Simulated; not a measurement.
# Cr4I4, PBE: a self-consistent calculation at fixed positions

Program: an electronic-structure code (development build), plane waves with its own PAW datasets. The cell is a known structure type with other elements put in, at an estimated volume. It was generated, and needn't be a real material.

## Input

Lengths are in Å, energies in eV and positions fractional. Keys for the starting density, mixing and convergence are left out.

```yaml
crystal:
  lattice:
    - [6.712044, 0.0, 0.0]
    - [0.0, 6.241023, 0.0]
    - [0.0, 0.0, 3.97156]
  atoms:
    - { symbol: Cr, position: [0.189, 0.002, 0.25] }
    - { symbol: Cr, position: [0.811, 0.998, 0.75] }
    - { symbol: Cr, position: [0.689, 0.498, 0.75] }
    - { symbol: Cr, position: [0.311, 0.502, 0.25] }
    - { symbol: I, position: [0.572, 0.231, 0.25] }
    - { symbol: I, position: [0.428, 0.769, 0.75] }
    - { symbol: I, position: [0.072, 0.269, 0.75] }
    - { symbol: I, position: [0.928, 0.731, 0.25] }
kpoints:
  mp_grid: { grid: [3, 3, 5], shift: [0.5, 0.5, 0.5] }
magnetization:
  spin_polarized: false
scf:
  occupations: { method: fermi_dirac, width: 0.0213 }
  lower_state_search: "off"
hamiltonian:
  pseudopotentials: { kind: paw }
  xc: pbe
basis:
  ecutwfc: 420
```

## Result

- Free energy: -43553.6650 eV per cell, -5444.2081 eV per atom (its zero depends on the PAW datasets)
- Energy extrapolated to zero smearing: -43553.6474 eV per cell
- Valence electrons: 124
- k-points at the start of the run: 12
- Spin: not polarised

Electrons near each atom are the smooth valence density's integral over a sphere (radii in Å: Cr 1.40, I 1.40). The spheres may overlap, only waves up to 11 Å⁻¹ are summed, and the values aren't ionic charges.

| Atom | Electrons |
|---|---|
| Cr 1 | 13.38 |
| Cr 2 | 13.38 |
| Cr 3 | 13.38 |
| Cr 4 | 13.38 |
| I 5 | 15.25 |
| I 6 | 15.25 |
| I 7 | 15.25 |
| I 8 | 15.25 |

Long-wave Fourier components of the smooth valence density, as its integral over the cell times exp(-iG·r), in electrons:

| h k l | d, Å | Re | Im |
|---|---|---|---|
| 1 1 0 | 4.571 | 11.8 | 0.00 |
| 1 -1 0 | 4.571 | 11.8 | 0.00 |
| 1 0 1 | 3.418 | -18.3 | 0.00 |
| 1 0 -1 | 3.418 | 18.3 | 0.00 |
| 2 0 0 | 3.356 | -1.72 | 0.00 |
| 0 2 0 | 3.120 | -1.71 | 0.00 |
| 1 1 1 | 2.998 | 35.7 | 0.00 |
| 1 1 -1 | 2.998 | -35.7 | 0.00 |
| 1 -1 1 | 2.998 | -35.7 | 0.00 |
| 1 -1 -1 | 2.998 | 35.7 | 0.00 |
| 2 1 0 | 2.956 | -31.3 | 0.00 |
| 2 -1 0 | 2.956 | 31.3 | 0.00 |
| 1 2 0 | 2.830 | 3.12 | 0.00 |
| 1 -2 0 | 2.830 | -3.12 | 0.00 |

This state isn't known to be the ground state.
